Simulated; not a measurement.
# Cu2O4Ga2, PBE: a self-consistent calculation at fixed positions

Program: an electronic-structure code (development build), plane waves with its own PAW datasets. The cell matches entry 1531589 of the Crystallography Open Database, at 0.964 times its volume per atom.

## Input

Lengths are in Å, energies in eV and positions fractional. Keys for the starting density, mixing and convergence are left out.

```yaml
crystal:
  lattice:
    - [2.97450515, 0.0, 0.0]
    - [-1.48725258, 2.57599457, 0.0]
    - [0.0, 0.0, 11.3022305]
  atoms:
    - { symbol: Cu, position: [0.3333, 0.6667, 0.25], spin: 1, spin_axis: [-0.66686, 0.6998, 0.25609] }
    - { symbol: Cu, position: [0.6666, 0.3333, 0.75], spin: 1, spin_axis: [-0.44063, 0.73459, -0.51597] }
    - { symbol: O, position: [0.3333, 0.6667, 0.0882] }
    - { symbol: O, position: [0.6666, 0.3333, 0.5882] }
    - { symbol: O, position: [0.3333, 0.6667, 0.4118] }
    - { symbol: O, position: [0.6667, 0.3334, 0.9118] }
    - { symbol: Ga, position: [0.0, 0.0, 0.0] }
    - { symbol: Ga, position: [0.0, 0.0, 0.5] }
kpoints:
  mp_grid: { grid: [7, 7, 2], shift: [0.0, 0.0, 0.0] }
magnetization:
  noncollinear: true
  spin_orbit: false
scf:
  occupations: { method: gaussian, width: 0.1677 }
hamiltonian:
  pseudopotentials: { kind: paw }
  xc: pbe
basis:
  ecutwfc: 420
```

## Result

- Free energy: -23086.5485 eV per cell, -2885.8186 eV per atom (its zero depends on the PAW datasets)
- Energy extrapolated to zero smearing: -23086.5485 eV per cell
- Valence electrons: 88
- k-points at the start of the run: 50
- Spin: spinor wavefunctions, with every site's spin moment under 0.01 μB

Electrons near each atom are the smooth valence density's integral over a sphere (radii in Å: Cu 1.40, O 0.95, Ga 1.40). The spheres may overlap, only waves up to 11 Å⁻¹ are summed, and the values aren't ionic charges.

| Atom | Electrons |
|---|---|
| Cu 1 | 19.06 |
| Cu 2 | 19.06 |
| O 3 | 5.78 |
| O 4 | 5.78 |
| O 5 | 5.78 |
| O 6 | 5.78 |
| Ga 7 | 12.93 |
| Ga 8 | 12.93 |

Long-wave Fourier components of the smooth valence density, as the integral over the cell of the density times exp(-iG·r), in electrons:

| h k l | d, Å | Re | Im |
|---|---|---|---|
| 0 0 2 | 5.651 | -2.21 | 0.00 |
| 0 0 4 | 2.826 | 35.5 | 0.00 |
| 1 -1 0 | 2.576 | -4.92 | -0.01 |
| 1 0 0 | 2.576 | -4.92 | -0.01 |
| 0 1 0 | 2.576 | -4.91 | 0.00 |
| 1 -1 1 | 2.512 | 30.1 | 0.01 |
| 1 -1 -1 | 2.512 | -30.1 | -0.01 |
| 1 0 1 | 2.512 | -30.1 | -0.01 |
| 1 0 -1 | 2.512 | 30.1 | 0.01 |
| 0 1 1 | 2.512 | 30.1 | 0.00 |
| 0 1 -1 | 2.512 | -30.1 | 0.00 |
| 1 -1 2 | 2.344 | 25.1 | 0.00 |
| 1 -1 -2 | 2.344 | 25.1 | 0.00 |
| 1 0 2 | 2.344 | 25.1 | 0.01 |

This state isn't known to be the ground state.
